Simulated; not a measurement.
# BaGeAg2S4, r2SCAN: a self-consistent calculation at fixed positions

Program: an electronic-structure code (development build), plane waves with its own PAW datasets. The cell is a known structure type with other elements put in, at an estimated volume. It was generated, and needn't be a real material.

## Input

Lengths are in Å, energies in eV and positions fractional. Keys for the starting density, mixing and convergence are left out.

```yaml
crystal:
  lattice:
    - [-3.538518, 4.030048, 3.402975]
    - [3.538518, -4.030048, 3.402975]
    - [3.538518, 4.030048, -3.402975]
  atoms:
    - { symbol: Ba, position: [0.0, 0.0, 0.0] }
    - { symbol: Ge, position: [0.5, 0.0, 0.5] }
    - { symbol: Ag, position: [0.2041, 0.5, 0.7041] }
    - { symbol: Ag, position: [0.7959, 0.5, 0.2959] }
    - { symbol: S, position: [0.5335, 0.3959, 0.5262] }
    - { symbol: S, position: [0.8697, 0.0073, 0.4738] }
    - { symbol: S, position: [0.4665, 0.9927, 0.8624] }
    - { symbol: S, position: [0.1303, 0.6041, 0.1376] }
kpoints:
  mp_grid: { grid: [4, 4, 4], shift: [0.0, 0.0, 0.0] }
magnetization:
  spin_polarized: false
scf:
  occupations: { method: fermi_dirac }
  lower_state_search: "off"
hamiltonian:
  pseudopotentials: { kind: paw }
  xc: r2scan
basis:
  ecutwfc: 500
```

## Result

- Free energy: -29105.5173 eV per cell, -3638.1897 eV per atom (its zero depends on the PAW datasets)
- Energy extrapolated to zero smearing: -29105.5144 eV per cell
- Valence electrons: 86
- k-points at the start of the run: 18
- Spin: not polarised

Electrons near each atom are the smooth valence density's integral over a sphere (radii in Å: Ba 1.40, Ge 1.40, Ag 1.40, S 1.32). The spheres may overlap, only waves up to 11 Å⁻¹ are summed, and the values aren't ionic charges.

| Atom | Electrons |
|---|---|
| Ba 1 | 7.34 |
| Ge 2 | 12.88 |
| Ag 3 | 18.05 |
| Ag 4 | 18.05 |
| S 5 | 5.33 |
| S 6 | 5.33 |
| S 7 | 5.33 |
| S 8 | 5.33 |

Long-wave Fourier components of the smooth valence density, as the integral over the cell of the density times exp(-iG·r), in electrons:

| h k l | d, Å | Re | Im |
|---|---|---|---|
| 0 0 1 | 5.318 | -17.8 | 0.00 |
| 1 -1 0 | 5.318 | -17.8 | 0.00 |
| 0 1 -1 | 5.200 | 1.26 | 0.00 |
| 1 0 0 | 5.200 | 1.26 | 0.00 |
| 0 1 0 | 4.906 | -12.4 | 0.00 |
| 1 0 -1 | 4.906 | -12.4 | 0.00 |
| 1 -1 1 | 4.030 | -16.8 | 0.00 |
| 1 -1 -1 | 3.538 | 32.6 | 0.00 |
| 1 1 -1 | 3.403 | 31.3 | 0.00 |
| 0 1 -2 | 3.114 | 34.5 | -8.64 |
| 1 0 1 | 3.114 | 34.5 | -8.64 |
| 1 -2 1 | 3.114 | 34.5 | -8.64 |
| 2 -1 0 | 3.114 | 34.5 | 8.64 |
| 0 1 1 | 2.925 | 2.06 | 5.49 |

This state isn't known to be the ground state.
